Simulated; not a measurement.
# Si4Pt4Th2, PBE: a self-consistent calculation at fixed positions

Program: an electronic-structure code (development build), plane waves with its own PAW datasets. The cell is strained, with displaced atoms. It was generated, and needn't be a real material.

## Input

Lengths are in Å, energies in eV and positions fractional. Keys for the starting density, mixing and convergence are left out.

```yaml
crystal:
  lattice:
    - [-2.140488, 6.540277, 5.035988]
    - [4.308449, -0.002636, 0.015386]
    - [2.135217, 2.179777, -5.037869]
  atoms:
    - { symbol: Si, position: [0.176949, 0.373873, 0.440225] }
    - { symbol: Si, position: [0.68905, 0.369163, 0.942726] }
    - { symbol: Si, position: [0.321806, 0.588139, 0.081414] }
    - { symbol: Si, position: [0.783008, 0.567656, 0.579337] }
    - { symbol: Pt, position: [0.394716, 0.287791, 0.856393] }
    - { symbol: Pt, position: [0.862631, 0.211318, 0.399937] }
    - { symbol: Pt, position: [0.121793, 0.725949, 0.626141] }
    - { symbol: Pt, position: [0.638174, 0.781525, 0.135783] }
    - { symbol: Th, position: [0.004612, 0.940371, 0.033117] }
    - { symbol: Th, position: [0.471374, 0.992536, 0.476638] }
kpoints:
  mp_grid: { grid: [3, 5, 4], shift: [0.5, 0.5, 0.0] }
magnetization:
  spin_polarized: false
scf:
  occupations: { method: fermi_dirac }
  lower_state_search: "off"
hamiltonian:
  pseudopotentials: { kind: paw }
  xc: pbe
basis:
  ecutwfc: 420
```

## Result

- Free energy: -79112.0361 eV per cell, -7911.2036 eV per atom (its zero depends on the PAW datasets)
- Energy extrapolated to zero smearing: -79111.9641 eV per cell
- Valence electrons: 112
- k-points at the start of the run: 31
- Spin: not polarised

Electrons near each atom are the smooth valence density's integral over a sphere (radii in Å: Si 1.40, Pt 1.40, Th 1.40). The spheres may overlap, only waves up to 11 Å⁻¹ are summed, and the values aren't ionic charges.

| Atom | Electrons |
|---|---|
| Si 1 | 3.70 |
| Si 2 | 3.84 |
| Si 3 | 3.52 |
| Si 4 | 3.63 |
| Pt 5 | 17.17 |
| Pt 6 | 17.10 |
| Pt 7 | 17.09 |
| Pt 8 | 17.18 |
| Th 9 | 8.46 |
| Th 10 | 8.50 |

Long-wave Fourier components of the smooth valence density, as its integral over the cell times exp(-iG·r), in electrons:

| h k l | d, Å | Re | Im |
|---|---|---|---|
| 1 0 0 | 8.004 | -1.46 | 1.87 |
| 0 0 1 | 5.327 | -3.67 | -0.57 |
| 1 0 -1 | 5.045 | -42.8 | 1.68 |
| 1 0 1 | 4.003 | 6.59 | 0.57 |
| 2 0 0 | 4.002 | 5.59 | 0.85 |
| 0 1 0 | 3.972 | 6.12 | 1.88 |
| 1 -1 -1 | 3.952 | 5.83 | -1.35 |
| 1 -1 0 | 3.800 | -0.03 | 1.87 |
| 0 1 1 | 3.788 | 1.84 | -5.86 |
| 2 0 -1 | 3.662 | 4.53 | -6.74 |
| 1 1 0 | 3.357 | 2.41 | 9.68 |
| 2 -1 -1 | 3.341 | 3.48 | -2.57 |
| 2 -1 0 | 3.066 | -32.6 | 1.23 |
| 1 1 1 | 3.063 | -31.2 | 5.51 |

This state isn't known to be the ground state.
